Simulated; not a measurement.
# SeY, PBE: a self-consistent calculation at fixed positions

Program: an electronic-structure code (development build), plane waves with its own PAW datasets. The cell matches entry 1527462 of the Crystallography Open Database, at 0.984 times its volume per atom.

## Input

Lengths are in Å, energies in eV and positions fractional. Keys for the starting density, mixing and convergence are left out.

```yaml
crystal:
  lattice:
    - [0.0, 2.859952, 2.859952]
    - [2.859952, 0.0, 2.859952]
    - [2.859952, 2.859952, 0.0]
  atoms:
    - { symbol: Se, position: [0.5, 0.5, 0.5] }
    - { symbol: "Y", position: [0.0, 0.0, 0.0] }
kpoints:
  mp_grid: { grid: [5, 5, 5], shift: [0.0, 0.0, 0.0] }
magnetization:
  spin_polarized: false
scf:
  occupations: { method: fermi_dirac }
  lower_state_search: "off"
hamiltonian:
  pseudopotentials: { kind: paw }
  xc: pbe
basis:
  ecutwfc: 420
```

## Result

- Free energy: -9321.3334 eV per cell, -4660.6667 eV per atom (its zero depends on the PAW datasets)
- Energy extrapolated to zero smearing: -9321.3147 eV per cell
- Valence electrons: 27
- k-points at the start of the run: 10
- Spin: not polarised

Electrons near each atom are the smooth valence density's integral over a sphere (radii in Å: Se 1.40, Y 1.40). The spheres may overlap, only waves up to 11 Å⁻¹ are summed, and the values aren't ionic charges.

| Atom | Electrons |
|---|---|
| Se 1 | 15.27 |
| Y 2 | 8.90 |

Long-wave Fourier components of the smooth valence density, as its integral over the cell times exp(-iG·r), in electrons:

| h k l | d, Å | Re | Im |
|---|---|---|---|
| 0 0 1 | 3.302 | -5.76 | 0.00 |
| 0 1 0 | 3.302 | -5.76 | 0.00 |
| 1 0 0 | 3.302 | -5.76 | 0.00 |
| 1 1 1 | 3.302 | -5.76 | 0.00 |
| 0 1 1 | 2.860 | 15.5 | 0.00 |
| 1 0 1 | 2.860 | 15.5 | 0.00 |
| 1 1 0 | 2.860 | 15.5 | 0.00 |
| 0 1 -1 | 2.022 | 10.8 | 0.00 |
| 1 0 -1 | 2.022 | 10.8 | 0.00 |
| 1 1 2 | 2.022 | 10.8 | 0.00 |
| 1 2 1 | 2.022 | 10.8 | 0.00 |
| 1 -1 0 | 2.022 | 10.8 | 0.00 |
| 2 1 1 | 2.022 | 10.8 | 0.00 |
| 0 1 2 | 1.725 | -4.59 | 0.00 |

This state isn't known to be the ground state.
